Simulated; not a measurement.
# TlLa, PBE: a self-consistent calculation at fixed positions

Program: an electronic-structure code (development build), plane waves with its own PAW datasets. The cell matches entry 1523872 of the Crystallography Open Database, at 1.001 times its volume per atom.

## Input

Lengths are in Å, energies in eV and positions fractional. Keys for the starting density, mixing and convergence are left out.

```yaml
crystal:
  lattice:
    - [3.937811, 0.0, 0.0]
    - [0.0, 3.937811, 0.0]
    - [0.0, 0.0, 3.937811]
  atoms:
    - { symbol: Tl, position: [0.5, 0.5, 0.5] }
    - { symbol: La, position: [0.0, 0.0, 0.0] }
kpoints:
  mp_grid: { grid: [5, 5, 5], shift: [0.0, 0.0, 0.0] }
magnetization:
  spin_polarized: false
scf:
  occupations: { method: fermi_dirac }
  lower_state_search: "off"
hamiltonian:
  pseudopotentials: { kind: paw }
  xc: pbe
basis:
  ecutwfc: 420
```

## Result

- Free energy: -17695.1114 eV per cell, -8847.5557 eV per atom (its zero depends on the PAW datasets)
- Energy extrapolated to zero smearing: -17695.0832 eV per cell
- Valence electrons: 24
- k-points at the start of the run: 10
- Spin: not polarised

Electrons near each atom are the smooth valence density's integral over a sphere (radii in Å: Tl 1.40, La 1.40). The spheres may overlap, only waves up to 11 Å⁻¹ are summed, and the values aren't ionic charges.

| Atom | Electrons |
|---|---|
| Tl 1 | 11.38 |
| La 2 | 8.21 |

Long-wave Fourier components of the smooth valence density, as its integral over the cell times exp(-iG·r), in electrons:

| h k l | d, Å | Re | Im |
|---|---|---|---|
| 0 0 1 | 3.938 | -3.04 | 0.00 |
| 0 1 0 | 3.938 | -3.04 | 0.00 |
| 1 0 0 | 3.938 | -3.04 | 0.00 |
| 0 1 1 | 2.784 | 9.75 | 0.00 |
| 0 1 -1 | 2.784 | 9.75 | 0.00 |
| 1 0 1 | 2.784 | 9.75 | 0.00 |
| 1 0 -1 | 2.784 | 9.75 | 0.00 |
| 1 1 0 | 2.784 | 9.75 | 0.00 |
| 1 -1 0 | 2.784 | 9.75 | 0.00 |
| 1 1 1 | 2.273 | -2.45 | 0.00 |
| 1 1 -1 | 2.273 | -2.45 | 0.00 |
| 1 -1 1 | 2.273 | -2.45 | 0.00 |
| 1 -1 -1 | 2.273 | -2.45 | 0.00 |
| 0 0 2 | 1.969 | 5.03 | 0.00 |

This state isn't known to be the ground state.
